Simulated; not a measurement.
# TbPd2Si2, BLYP: a self-consistent calculation at fixed positions

Program: an electronic-structure code (development build), plane waves with its own PAW datasets. The cell is strained, with displaced atoms. It was generated, and needn't be a real material.

## Input

Lengths are in Å, energies in eV and positions fractional. Keys for the starting density, mixing and convergence are left out.

```yaml
crystal:
  lattice:
    - [0.217484, 3.970799, -0.156443]
    - [4.054945, 0.217484, -0.125956]
    - [2.289668, 2.284738, -5.113732]
  atoms:
    - { symbol: Tb, position: [0.021764, 0.973447, 0.039325] }
    - { symbol: Pd, position: [0.721279, 0.328178, 0.526711] }
    - { symbol: Pd, position: [0.323085, 0.770748, 0.441062] }
    - { symbol: Si, position: [0.264706, 0.321698, 0.318328] }
    - { symbol: Si, position: [0.70915, 0.58773, 0.747728] }
kpoints:
  mp_grid: { grid: [5, 5, 4], shift: [0.0, 0.0, 0.5] }
magnetization:
  spin_polarized: false
scf:
  occupations: { method: fermi_dirac }
  lower_state_search: "off"
hamiltonian:
  pseudopotentials: { kind: paw }
  xc: blyp
basis:
  ecutwfc: 420
```

## Result

- Free energy: -25212.2036 eV per cell, -5042.4407 eV per atom (its zero depends on the PAW datasets)
- Energy extrapolated to zero smearing: -25211.8867 eV per cell
- Valence electrons: 63
- k-points at the start of the run: 50
- Spin: not polarised

Electrons near each atom are the smooth valence density's integral over a sphere (radii in Å: Tb 1.40, Pd 1.40, Si 1.40). The spheres may overlap, only waves up to 11 Å⁻¹ are summed, and the values aren't ionic charges.

| Atom | Electrons |
|---|---|
| Tb 1 | 17.06 |
| Pd 2 | 18.34 |
| Pd 3 | 18.22 |
| Si 4 | 4.96 |
| Si 5 | 4.21 |

Long-wave Fourier components of the smooth valence density, as its integral over the cell times exp(-iG·r), in electrons:

| h k l | d, Å | Re | Im |
|---|---|---|---|
| 0 0 1 | 4.955 | -15.2 | -6.54 |
| 0 1 1 | 3.810 | 23.1 | -3.75 |
| 1 0 1 | 3.761 | 10.5 | -4.72 |
| 0 1 0 | 3.664 | 6.37 | 3.04 |
| 1 0 0 | 3.577 | 4.29 | -0.72 |
| 1 1 1 | 2.980 | -8.33 | 5.81 |
| 1 -1 0 | 2.683 | -7.00 | -6.65 |
| 1 1 2 | 2.670 | 28.6 | -9.63 |
| 1 0 2 | 2.629 | 13.7 | -6.11 |
| 0 1 2 | 2.628 | -2.36 | -2.06 |
| 0 1 -1 | 2.488 | 8.28 | 5.20 |
| 0 0 2 | 2.478 | 24.1 | -0.85 |
| 1 1 0 | 2.452 | 26.3 | -8.36 |
| 1 0 -1 | 2.447 | 21.0 | -1.18 |

A later search on this cell and these settings reached a state 4.7 meV per atom lower, so the state above isn't the ground state.
